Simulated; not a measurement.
# Ga16P15C, r2SCAN: a self-consistent calculation at fixed positions

Program: an electronic-structure code (development build), plane waves with its own PAW datasets. The cell is a crystal's, with a point defect. It was generated, and needn't be a real material.

## Input

Lengths are in Å, energies in eV and positions fractional. Keys for the starting density, mixing and convergence are left out.

```yaml
crystal:
  lattice:
    - [-5.42023309, 5.42023309, 5.42023309]
    - [5.42023309, -5.42023309, 5.42023309]
    - [5.42023309, 5.42023309, -5.42023309]
  atoms:
    - { symbol: Ga, position: [0.0, 0.0, 0.0] }
    - { symbol: Ga, position: [0.0, 0.25, 0.75] }
    - { symbol: Ga, position: [0.0, 0.5, 0.5] }
    - { symbol: Ga, position: [0.0, 0.75, 0.25] }
    - { symbol: Ga, position: [0.25, 0.0, 0.75] }
    - { symbol: Ga, position: [0.25, 0.25, 0.5] }
    - { symbol: Ga, position: [0.25, 0.5, 0.25] }
    - { symbol: Ga, position: [0.25, 0.75, 0.0] }
    - { symbol: Ga, position: [0.5, 0.0, 0.5] }
    - { symbol: Ga, position: [0.5, 0.25, 0.25] }
    - { symbol: Ga, position: [0.5, 0.5, 0.0] }
    - { symbol: Ga, position: [0.5, 0.75, 0.75] }
    - { symbol: Ga, position: [0.75, 0.0, 0.25] }
    - { symbol: Ga, position: [0.75, 0.25, 0.0] }
    - { symbol: Ga, position: [0.75, 0.5, 0.75] }
    - { symbol: Ga, position: [0.75, 0.75, 0.5] }
    - { symbol: P, position: [0.25, 0.25, 0.25] }
    - { symbol: P, position: [0.25, 0.5, 0.0] }
    - { symbol: P, position: [0.25, 0.75, 0.75] }
    - { symbol: P, position: [0.25, 0.0, 0.5] }
    - { symbol: P, position: [0.5, 0.25, 0.0] }
    - { symbol: P, position: [0.5, 0.5, 0.75] }
    - { symbol: P, position: [0.5, 0.75, 0.5] }
    - { symbol: P, position: [0.5, 0.0, 0.25] }
    - { symbol: P, position: [0.75, 0.25, 0.75] }
    - { symbol: P, position: [0.75, 0.5, 0.5] }
    - { symbol: P, position: [0.75, 0.75, 0.25] }
    - { symbol: P, position: [0.75, 0.0, 0.0] }
    - { symbol: P, position: [0.0, 0.25, 0.5] }
    - { symbol: P, position: [0.0, 0.5, 0.25] }
    - { symbol: P, position: [0.0, 0.75, 0.0] }
    - { symbol: C, position: [0.0, 0.0, 0.75], spin: 1.0 }
kpoints:
  mp_grid: { grid: [3, 3, 3], shift: [0.5, 0.5, 0.5] }
magnetization:
  spin_polarized: true
scf:
  occupations: { method: gaussian, width: 0.0887 }
hamiltonian:
  pseudopotentials: { kind: paw }
  xc: r2scan
basis:
  ecutwfc: 500
```

## Result

- Free energy: -72295.3763 eV per cell, -2259.2305 eV per atom (its zero depends on the PAW datasets)
- Energy extrapolated to zero smearing: -72295.3686 eV per cell
- Valence electrons: 287
- k-points at the start of the run: 4
- Spin: collinear

Electrons near each atom are the smooth valence density's integral over a sphere (radii in Å: Ga 1.40, P 1.39, C 1.06). The spheres may overlap, only waves up to 11 Å⁻¹ are summed, and the values aren't ionic charges. The spin moments are the program's own, from other spheres that don't overlap.

| Atom | Electrons | Spin moment, μB |
|---|---|---|
| Ga 1 | 12.19 | 0.00 |
| Ga 2 | 12.19 | 0.00 |
| Ga 3 | 12.34 | 0.00 |
| Ga 4 | 12.34 | 0.00 |
| Ga 5 | 12.19 | 0.00 |
| Ga 6 | 12.34 | 0.00 |
| Ga 7 | 12.34 | 0.00 |
| Ga 8 | 12.34 | 0.00 |
| Ga 9 | 12.34 | 0.00 |
| Ga 10 | 12.34 | 0.00 |
| Ga 11 | 12.34 | 0.00 |
| Ga 12 | 12.34 | 0.00 |
| Ga 13 | 12.34 | 0.00 |
| Ga 14 | 12.34 | 0.00 |
| Ga 15 | 12.34 | 0.00 |
| Ga 16 | 12.19 | 0.00 |
| P 17 | 4.71 | 0.02 |
| P 18 | 4.71 | 0.02 |
| P 19 | 4.71 | 0.02 |
| P 20 | 4.71 | 0.02 |
| P 21 | 4.71 | 0.02 |
| P 22 | 4.71 | 0.01 |
| P 23 | 4.71 | 0.02 |
| P 24 | 4.71 | 0.01 |
| P 25 | 4.71 | 0.02 |
| P 26 | 4.71 | 0.02 |
| P 27 | 4.71 | 0.02 |
| P 28 | 4.71 | 0.02 |
| P 29 | 4.71 | 0.02 |
| P 30 | 4.71 | 0.01 |
| P 31 | 4.71 | 0.02 |
| C 32 | 3.33 | 0.35 |

Long-wave Fourier components of the smooth valence density, as its integral over the cell times exp(-iG·r), in electrons:

| h k l | d, Å | Re | Im |
|---|---|---|---|
| 0 0 1 | 7.665 | 0.00 | -0.51 |
| 0 1 0 | 7.665 | -0.51 | 0.00 |
| 0 1 -1 | 7.665 | 0.00 | 0.51 |
| 1 0 0 | 7.665 | -0.51 | 0.00 |
| 1 0 -1 | 7.665 | 0.00 | 0.51 |
| 1 -1 0 | 7.665 | -0.51 | 0.00 |
| 1 1 -1 | 5.420 | 0.00 | 0.17 |
| 1 -1 1 | 5.420 | 0.00 | -0.17 |
| 1 -1 -1 | 5.420 | 0.00 | 0.17 |
| 0 1 1 | 4.426 | -0.02 | 0.06 |
| 0 1 -2 | 4.426 | -0.06 | -0.02 |
| 0 2 -1 | 4.426 | -0.02 | -0.06 |
| 1 0 1 | 4.426 | -0.02 | 0.06 |
| 1 0 -2 | 4.426 | -0.06 | -0.02 |

This state isn't known to be the ground state.
